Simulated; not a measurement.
# O6WBa2Ni, PBE: a self-consistent calculation at fixed positions

Program: an electronic-structure code (development build), plane waves with its own PAW datasets. The cell matches entry 1537303 of the Crystallography Open Database, at 1.037 times its volume per atom.

## Input

Lengths are in Å, energies in eV and positions fractional. Keys for the starting density, mixing and convergence are left out.

```yaml
crystal:
  lattice:
    - [0.0, 4.082066, 4.082066]
    - [4.082066, 0.0, 4.082066]
    - [4.082066, 4.082066, 0.0]
  atoms:
    - { symbol: O, position: [0.77, 0.23, 0.23] }
    - { symbol: O, position: [0.23, 0.77, 0.23] }
    - { symbol: O, position: [0.23, 0.77, 0.77] }
    - { symbol: O, position: [0.77, 0.23, 0.77] }
    - { symbol: O, position: [0.23, 0.23, 0.77] }
    - { symbol: O, position: [0.77, 0.77, 0.23] }
    - { symbol: W, position: [0.0, 0.0, 0.0] }
    - { symbol: Ba, position: [0.25, 0.25, 0.25] }
    - { symbol: Ba, position: [0.75, 0.75, 0.75] }
    - { symbol: Ni, position: [0.5, 0.5, 0.5] }
kpoints:
  mp_grid: { grid: [4, 4, 4], shift: [0.0, 0.0, 0.0] }
magnetization:
  spin_polarized: false
scf:
  occupations: { method: fermi_dirac }
  lower_state_search: "off"
hamiltonian:
  pseudopotentials: { kind: paw }
  xc: pbe
basis:
  ecutwfc: 420
```

## Result

- Free energy: -31535.1302 eV per cell, -3153.5130 eV per atom (its zero depends on the PAW datasets)
- Energy extrapolated to zero smearing: -31535.0343 eV per cell
- Valence electrons: 88
- k-points at the start of the run: 8
- Spin: not polarised

Electrons near each atom are the smooth valence density's integral over a sphere (radii in Å: O 0.95, W 1.40, Ba 1.40, Ni 1.38). The spheres may overlap, only waves up to 11 Å⁻¹ are summed, and the values aren't ionic charges.

| Atom | Electrons |
|---|---|
| O 1 | 5.74 |
| O 2 | 5.74 |
| O 3 | 5.74 |
| O 4 | 5.74 |
| O 5 | 5.74 |
| O 6 | 5.74 |
| W 7 | 14.01 |
| Ba 8 | 7.38 |
| Ba 9 | 7.38 |
| Ni 10 | 17.23 |

Long-wave Fourier components of the smooth valence density, as its integral over the cell times exp(-iG·r), in electrons:

| h k l | d, Å | Re | Im |
|---|---|---|---|
| 0 0 1 | 4.714 | -1.43 | 0.00 |
| 0 1 0 | 4.714 | -1.43 | 0.00 |
| 1 0 0 | 4.714 | -1.43 | 0.00 |
| 1 1 1 | 4.714 | -1.43 | 0.00 |
| 0 1 1 | 4.082 | 24.5 | 0.00 |
| 1 0 1 | 4.082 | 24.5 | 0.00 |
| 1 1 0 | 4.082 | 24.5 | 0.00 |
| 0 1 -1 | 2.886 | 18.2 | 0.00 |
| 1 0 -1 | 2.886 | 18.2 | 0.00 |
| 1 1 2 | 2.886 | 18.2 | 0.00 |
| 1 2 1 | 2.886 | 18.2 | 0.00 |
| 1 -1 0 | 2.886 | 18.2 | 0.00 |
| 2 1 1 | 2.886 | 18.2 | 0.00 |
| 0 1 2 | 2.462 | -7.54 | 0.00 |

This state isn't known to be the ground state.
